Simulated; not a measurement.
# TmOsRhGe2, PBE: a self-consistent calculation at fixed positions

Program: an electronic-structure code (development build), plane waves with its own PAW datasets. The cell is a crystal's, with a point defect. It was generated, and needn't be a real material.

## Input

Lengths are in Å, energies in eV and positions fractional. Keys for the starting density, mixing and convergence are left out.

```yaml
crystal:
  lattice:
    - [-0.041451, 4.063933, 0.028806]
    - [4.10088, -0.041451, -0.125842]
    - [2.186576, 1.975335, -5.291107]
  atoms:
    - { symbol: Tm, position: [0.96432, 0.996952, 0.973318] }
    - { symbol: Os, position: [0.807344, 0.224741, 0.484517] }
    - { symbol: Rh, position: [0.220419, 0.732518, 0.473595] }
    - { symbol: Ge, position: [0.472315, 0.393843, 0.230501] }
    - { symbol: Ge, position: [0.645112, 0.589402, 0.743135] }
kpoints:
  mp_grid: { grid: [5, 5, 4], shift: [0.5, 0.5, 0.5] }
magnetization:
  spin_polarized: false
scf:
  occupations: { method: fermi_dirac }
  lower_state_search: "off"
hamiltonian:
  pseudopotentials: { kind: paw }
  xc: pbe
basis:
  ecutwfc: 420
```

## Result

- Free energy: -39290.3974 eV per cell, -7858.0795 eV per atom (its zero depends on the PAW datasets)
- Energy extrapolated to zero smearing: -39290.1942 eV per cell
- Valence electrons: 84
- k-points at the start of the run: 50
- Spin: not polarised

Electrons near each atom are the smooth valence density's integral over a sphere (radii in Å: Tm 1.40, Os 1.40, Rh 1.40, Ge 1.40). The spheres may overlap, only waves up to 11 Å⁻¹ are summed, and the values aren't ionic charges.

| Atom | Electrons |
|---|---|
| Tm 1 | 20.91 |
| Os 2 | 15.09 |
| Rh 3 | 16.58 |
| Ge 4 | 13.60 |
| Ge 5 | 13.52 |

Long-wave Fourier components of the smooth valence density, as its integral over the cell times exp(-iG·r), in electrons:

| h k l | d, Å | Re | Im |
|---|---|---|---|
| 0 0 1 | 5.235 | -6.92 | -0.29 |
| 0 1 1 | 3.894 | 4.99 | 0.18 |
| 1 0 0 | 3.805 | 6.20 | 8.75 |
| 1 0 1 | 3.771 | -2.33 | 11.3 |
| 0 1 0 | 3.738 | 0.35 | 0.96 |
| 1 -1 0 | 2.913 | 14.4 | -1.03 |
| 1 1 1 | 2.856 | 13.3 | -1.66 |
| 0 1 2 | 2.739 | 26.4 | 9.46 |
| 1 0 -1 | 2.665 | 18.7 | -0.43 |
| 1 0 2 | 2.631 | 32.5 | 4.25 |
| 0 0 2 | 2.618 | 12.5 | 6.34 |
| 1 -1 -1 | 2.604 | 31.8 | -5.67 |
| 0 1 -1 | 2.580 | 22.7 | -4.10 |
| 1 1 2 | 2.543 | 21.1 | 14.0 |

This state isn't known to be the ground state.
